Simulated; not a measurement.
# Ir2Si2Sm, r2SCAN +U: a self-consistent calculation at fixed positions

Program: an electronic-structure code (development build), plane waves with its own PAW datasets. The cell matches entry 1539471 of the Crystallography Open Database, at 1.012 times its volume per atom.

## Input

Lengths are in Å, energies in eV and positions fractional. Keys for the starting density, mixing and convergence are left out.

```yaml
crystal:
  lattice:
    - [-2.03981394, 2.03981394, 5.02849529]
    - [2.03981394, -2.03981394, 5.02849529]
    - [2.03981394, 2.03981394, -5.02849529]
  atoms:
    - { symbol: Ir, position: [0.75, 0.25, 0.5] }
    - { symbol: Ir, position: [0.25, 0.75, 0.5] }
    - { symbol: Si, position: [0.375, 0.375, 0.0] }
    - { symbol: Si, position: [0.625, 0.625, 0.0] }
    - { symbol: Sm, position: [0.0, 0.0, 0.0] }
kpoints:
  mp_grid: { grid: [5, 5, 6], shift: [0.5, 0.5, 0.5] }
magnetization:
  spin_polarized: true
scf:
  occupations: { method: cold, width: 0.0203 }
hamiltonian:
  pseudopotentials: { kind: paw }
  xc: r2scan
  hubbard:
    projectors: all-electron-ortho-atomic
    sites: [{ species: Ir, l: d, u_eff: 0.77 }]
basis:
  ecutwfc: 500
```

## Result

- Free energy: -33438.0973 eV per cell, -6687.6195 eV per atom (its zero depends on the PAW datasets)
- Energy extrapolated to zero smearing: -33438.0972 eV per cell
- Valence electrons: 58
- k-points at the start of the run: 75 (the crystal's symmetry wasn't imposed)
- Spin: collinear
- Total spin moment of the cell: about 5.7 μB

Electrons near each atom are the smooth valence density's integral over a sphere (radii in Å: Ir 1.40, Si 1.40, Sm 1.40). The spheres may overlap, only waves up to 11 Å⁻¹ are summed, and the values aren't ionic charges. The spin moments are the program's own, from other spheres that don't overlap.

| Atom | Electrons | Spin moment, μB |
|---|---|---|
| Ir 1 | 16.33 | -0.01 |
| Ir 2 | 16.33 | -0.01 |
| Si 3 | 4.03 | 0.00 |
| Si 4 | 4.03 | 0.00 |
| Sm 5 | 13.75 | 5.49 |

Long-wave Fourier components of the smooth valence density, as its integral over the cell times exp(-iG·r), in electrons:

| h k l | d, Å | Re | Im |
|---|---|---|---|
| 1 1 -1 | 5.029 | -15.5 | 0.00 |
| 0 1 0 | 3.780 | 8.01 | 0.00 |
| 0 1 -1 | 3.780 | 8.02 | 0.00 |
| 1 0 0 | 3.780 | 8.02 | 0.00 |
| 1 0 -1 | 3.780 | 8.01 | 0.00 |
| 0 0 1 | 2.885 | -9.00 | 0.00 |
| 1 -1 0 | 2.885 | -9.01 | 0.00 |
| 1 2 -2 | 2.590 | 8.34 | 0.00 |
| 1 2 -1 | 2.590 | 8.34 | 0.00 |
| 2 1 -2 | 2.590 | 8.34 | 0.00 |
| 2 1 -1 | 2.590 | 8.34 | 0.00 |
| 2 2 -2 | 2.514 | 22.1 | 0.00 |
| 0 2 -1 | 2.502 | 23.3 | 0.00 |
| 1 1 0 | 2.502 | 23.3 | 0.00 |

This state isn't known to be the ground state. An open f shell has many self-consistent states, and a run often ends in a higher one.
